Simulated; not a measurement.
# La, PBE: a self-consistent calculation at fixed positions

Program: an electronic-structure code (development build), plane waves with its own PAW datasets. The cell is a known structure type with other elements put in, then strained and with its atoms displaced. It was generated, and needn't be a real material.

## Input

Lengths are in Å, energies in eV and positions fractional. Keys for the starting density, mixing and convergence are left out.

```yaml
crystal:
  lattice:
    - [-0.035293, 2.51648, 2.469987]
    - [2.510305, -0.070482, 2.505176]
    - [2.448708, 2.490072, -0.008885]
  atoms:
    - { symbol: La, position: [0.952062, 0.031163, 0.993292] }
kpoints:
  mp_grid: { grid: [6, 6, 6], shift: [0.0, 0.0, 0.5] }
magnetization:
  spin_polarized: false
scf:
  occupations: { method: gaussian, width: 0.0145 }
  lower_state_search: "off"
hamiltonian:
  pseudopotentials: { kind: paw }
  xc: pbe
basis:
  ecutwfc: 420
```

## Result

- Free energy: -6250.0105 eV per cell, -6250.0105 eV per atom (its zero depends on the PAW datasets)
- Energy extrapolated to zero smearing: -6250.0104 eV per cell
- Valence electrons: 11
- k-points at the start of the run: 108
- Spin: not polarised

Electrons near each atom are the smooth valence density's integral over a sphere (radii in Å: La 1.40). The spheres may overlap, only waves up to 11 Å⁻¹ are summed, and the values aren't ionic charges.

| Atom | Electrons |
|---|---|
| La 1 | 8.39 |

Long-wave Fourier components of the smooth valence density, as its integral over the cell times exp(-iG·r), in electrons:

| h k l | d, Å | Re | Im |
|---|---|---|---|
| 0 1 0 | 2.961 | 3.78 | -0.75 |
| 1 0 0 | 2.906 | 3.56 | 1.11 |
| 0 0 1 | 2.866 | 3.64 | 0.15 |
| 1 1 1 | 2.853 | 3.56 | 0.53 |
| 1 0 1 | 2.537 | 2.67 | 0.95 |
| 0 1 1 | 2.496 | 2.71 | -0.42 |
| 1 1 0 | 2.492 | 2.71 | 0.29 |
| 1 -1 0 | 1.814 | 0.81 | 0.44 |
| 0 1 -1 | 1.793 | 0.82 | -0.20 |
| 1 2 1 | 1.772 | 0.79 | -0.04 |
| 2 1 1 | 1.762 | 0.69 | 0.34 |
| 1 0 -1 | 1.754 | 0.70 | 0.19 |
| 1 1 2 | 1.746 | 0.70 | 0.13 |
| 1 -1 1 | 1.550 | 0.16 | 0.10 |

This state isn't known to be the ground state.
